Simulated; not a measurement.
# Pd2Si2La, a composed functional +U: a self-consistent calculation at fixed positions

Program: an electronic-structure code (development build), plane waves with its own PAW datasets. The cell matches entry 1539730 of the Crystallography Open Database, at 0.990 times its volume per atom.

## Input

Lengths are in Å, energies in eV and positions fractional. Keys for the starting density, mixing and convergence are left out.

```yaml
crystal:
  lattice:
    - [0.0, 4.264807, 0.0]
    - [4.264807, 0.0, 0.0]
    - [2.132403, 2.132403, -4.933581]
  atoms:
    - { symbol: Pd, position: [0.75, 0.25, 0.5] }
    - { symbol: Pd, position: [0.25, 0.75, 0.5] }
    - { symbol: Si, position: [0.375, 0.375, 0.25] }
    - { symbol: Si, position: [0.625, 0.625, 0.75] }
    - { symbol: La, position: [0.0, 0.0, 0.0] }
kpoints:
  mp_grid: { grid: [5, 5, 4], shift: [0.0, 0.0, 0.0] }
magnetization:
  spin_polarized: false
scf:
  occupations: { method: cold, width: 0.1096 }
  lower_state_search: "off"
hamiltonian:
  pseudopotentials: { kind: paw }
  xc: { exchange: r2scan, correlation: pbe }
  hubbard:
    projectors: all-electron-ortho-atomic
    sites: [{ species: La, l: f, u_eff: 1.62 }]
basis:
  ecutwfc: 500
```

## Result

- Free energy: -21517.2464 eV per cell, -4303.4493 eV per atom (its zero depends on the PAW datasets)
- Energy extrapolated to zero smearing: -21517.2475 eV per cell
- Valence electrons: 55
- k-points at the start of the run: 33
- Spin: not polarised

Electrons near each atom are the smooth valence density's integral over a sphere (radii in Å: Pd 1.40, Si 1.40, La 1.40). The spheres may overlap, only waves up to 11 Å⁻¹ are summed, and the values aren't ionic charges.

| Atom | Electrons |
|---|---|
| Pd 1 | 17.58 |
| Pd 2 | 17.58 |
| Si 3 | 3.65 |
| Si 4 | 3.65 |
| La 5 | 8.19 |

Eigenvalues of the Hubbard occupation matrices (for one spin):

- La 5 4f: 0.01 0.01 0.01 0.01 0.01 0.01 0.01

Long-wave Fourier components of the smooth valence density, as its integral over the cell times exp(-iG·r), in electrons:

| h k l | d, Å | Re | Im |
|---|---|---|---|
| 0 0 1 | 4.934 | -23.1 | 0.00 |
| 0 1 0 | 3.915 | 3.05 | 0.00 |
| 0 1 1 | 3.915 | 3.05 | 0.00 |
| 1 0 0 | 3.915 | 3.05 | 0.00 |
| 1 0 1 | 3.915 | 3.05 | 0.00 |
| 1 1 1 | 3.016 | -17.4 | 0.00 |
| 1 -1 0 | 3.016 | -17.4 | 0.00 |
| 0 1 2 | 2.604 | 3.87 | 0.00 |
| 0 1 -1 | 2.604 | 3.88 | 0.00 |
| 1 0 2 | 2.604 | 3.87 | 0.00 |
| 1 0 -1 | 2.604 | 3.88 | 0.00 |
| 1 1 2 | 2.573 | 23.2 | 0.00 |
| 1 -1 -1 | 2.573 | 23.2 | 0.00 |
| 1 1 0 | 2.573 | 23.2 | 0.00 |

This state isn't known to be the ground state.
